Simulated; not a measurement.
# Ta2O7SrLi2, r2SCAN: a self-consistent calculation at fixed positions

Program: an electronic-structure code (development build), plane waves with its own PAW datasets. The cell matches entry 7221013 of the Crystallography Open Database, at 1.041 times its volume per atom.

## Input

Lengths are in Å, energies in eV and positions fractional. Keys for the starting density, mixing and convergence are left out.

```yaml
crystal:
  lattice:
    - [0.0, 4.003202, 0.0]
    - [4.003202, 0.0, 0.0]
    - [2.001601, 2.001601, -9.2228]
  atoms:
    - { symbol: Ta, position: [0.38532, 0.38532, 0.22936] }
    - { symbol: Ta, position: [0.61468, 0.61468, 0.77064] }
    - { symbol: O, position: [0.2817, 0.2817, 0.4366] }
    - { symbol: O, position: [0.7183, 0.7183, 0.5634] }
    - { symbol: O, position: [0.6014, 0.1014, 0.7972] }
    - { symbol: O, position: [0.1014, 0.6014, 0.7972] }
    - { symbol: O, position: [0.3986, 0.8986, 0.2028] }
    - { symbol: O, position: [0.8986, 0.3986, 0.2028] }
    - { symbol: Sr, position: [0.0, 0.0, 0.0] }
    - { symbol: O, position: [0.5, 0.5, 0.0] }
    - { symbol: Li, position: [0.75, 0.25, 0.5] }
    - { symbol: Li, position: [0.25, 0.75, 0.5] }
kpoints:
  mp_grid: { grid: [5, 5, 2], shift: [0.0, 0.0, 0.0] }
magnetization:
  spin_polarized: false
scf:
  occupations: { method: fermi_dirac }
  lower_state_search: "off"
hamiltonian:
  pseudopotentials: { kind: paw }
  xc: r2scan
basis:
  ecutwfc: 500
```

## Result

- Free energy: -27852.2598 eV per cell, -2321.0217 eV per atom (its zero depends on the PAW datasets)
- Energy extrapolated to zero smearing: -27852.2598 eV per cell
- Valence electrons: 84
- k-points at the start of the run: 18
- Spin: not polarised

Electrons near each atom are the smooth valence density's integral over a sphere (radii in Å: Ta 1.40, O 0.95, Sr 1.40, Li 1.40). The spheres may overlap, only waves up to 11 Å⁻¹ are summed, and the values aren't ionic charges.

| Atom | Electrons |
|---|---|
| Ta 1 | 11.68 |
| Ta 2 | 11.68 |
| O 3 | 5.76 |
| O 4 | 5.76 |
| O 5 | 5.80 |
| O 6 | 5.80 |
| O 7 | 5.80 |
| O 8 | 5.80 |
| Sr 9 | 8.02 |
| O 10 | 5.77 |
| Li 11 | 3.09 |
| Li 12 | 3.09 |

Long-wave Fourier components of the smooth valence density, as its integral over the cell times exp(-iG·r), in electrons:

| h k l | d, Å | Re | Im |
|---|---|---|---|
| 0 0 1 | 9.223 | 8.39 | 0.00 |
| 0 0 2 | 4.611 | -11.1 | 0.00 |
| 0 1 0 | 3.912 | -13.5 | 0.00 |
| 0 1 1 | 3.912 | -13.5 | 0.00 |
| 1 0 0 | 3.912 | -13.5 | 0.00 |
| 1 0 1 | 3.912 | -13.5 | 0.00 |
| 0 1 2 | 3.355 | 13.8 | 0.00 |
| 0 1 -1 | 3.355 | 13.8 | 0.00 |
| 1 0 2 | 3.355 | 13.8 | 0.00 |
| 1 0 -1 | 3.355 | 13.8 | 0.00 |
| 0 0 3 | 3.074 | -17.0 | 0.00 |
| 1 1 1 | 2.831 | 8.37 | 0.00 |
| 1 -1 0 | 2.831 | 8.37 | 0.00 |
| 0 1 3 | 2.713 | 2.77 | 0.00 |

This state isn't known to be the ground state.
